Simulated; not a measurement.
# TeIr2Dy2, PBE: a self-consistent calculation at fixed positions

Program: an electronic-structure code (development build), plane waves with its own PAW datasets. The cell is disordered. It was generated, and needn't be a real material.

## Input

Lengths are in Å, energies in eV and positions fractional. Keys for the starting density, mixing and convergence are left out.

```yaml
crystal:
  lattice:
    - [4.715955, -1.02461, -0.258373]
    - [-0.738508, 4.783135, -0.948131]
    - [0.373726, 0.067686, 5.430285]
  atoms:
    - { symbol: Te, position: [0.817372, 0.445404, 0.678225] }
    - { symbol: Ir, position: [0.635558, 0.826971, 0.986904] }
    - { symbol: Ir, position: [0.808634, 0.40573, 0.154171] }
    - { symbol: Dy, position: [0.382529, 0.626928, 0.444393] }
    - { symbol: Dy, position: [0.214635, 0.145822, 0.811594] }
kpoints:
  mp_grid: { grid: [4, 4, 4], shift: [0.5, 0.0, 0.5] }
magnetization:
  spin_polarized: false
scf:
  occupations: { method: fermi_dirac }
  lower_state_search: "off"
hamiltonian:
  pseudopotentials: { kind: paw }
  xc: pbe
basis:
  ecutwfc: 420
```

## Result

- Free energy: -52055.3572 eV per cell, -10411.0714 eV per atom (its zero depends on the PAW datasets)
- Energy extrapolated to zero smearing: -52054.6005 eV per cell
- Valence electrons: 90
- k-points at the start of the run: 32
- Spin: not polarised

Electrons near each atom are the smooth valence density's integral over a sphere (radii in Å: Te 1.40, Ir 1.40, Dy 1.40). The spheres may overlap, only waves up to 11 Å⁻¹ are summed, and the values aren't ionic charges.

| Atom | Electrons |
|---|---|
| Te 1 | 14.39 |
| Ir 2 | 15.92 |
| Ir 3 | 15.95 |
| Dy 4 | 18.05 |
| Dy 5 | 18.00 |

Long-wave Fourier components of the smooth valence density, as its integral over the cell times exp(-iG·r), in electrons:

| h k l | d, Å | Re | Im |
|---|---|---|---|
| 0 0 1 | 5.335 | 7.16 | 11.1 |
| 0 1 0 | 4.543 | -18.0 | -0.96 |
| 1 0 0 | 4.535 | -7.19 | 7.55 |
| 1 -1 0 | 3.968 | 0.42 | 4.99 |
| 0 1 -1 | 3.857 | 6.36 | -16.8 |
| 1 0 -1 | 3.559 | -5.07 | 7.83 |
| 1 -1 1 | 3.388 | 16.7 | 7.66 |
| 1 0 1 | 3.360 | 12.4 | 19.7 |
| 0 1 1 | 3.163 | 26.0 | 4.38 |
| 1 -1 -1 | 3.013 | -4.08 | -16.6 |
| 1 1 0 | 2.767 | -3.12 | -29.5 |
| 0 0 2 | 2.668 | 0.64 | 2.21 |
| 1 1 -1 | 2.630 | -29.0 | 7.73 |
| 0 1 -2 | 2.530 | 6.46 | 10.2 |

This state isn't known to be the ground state.
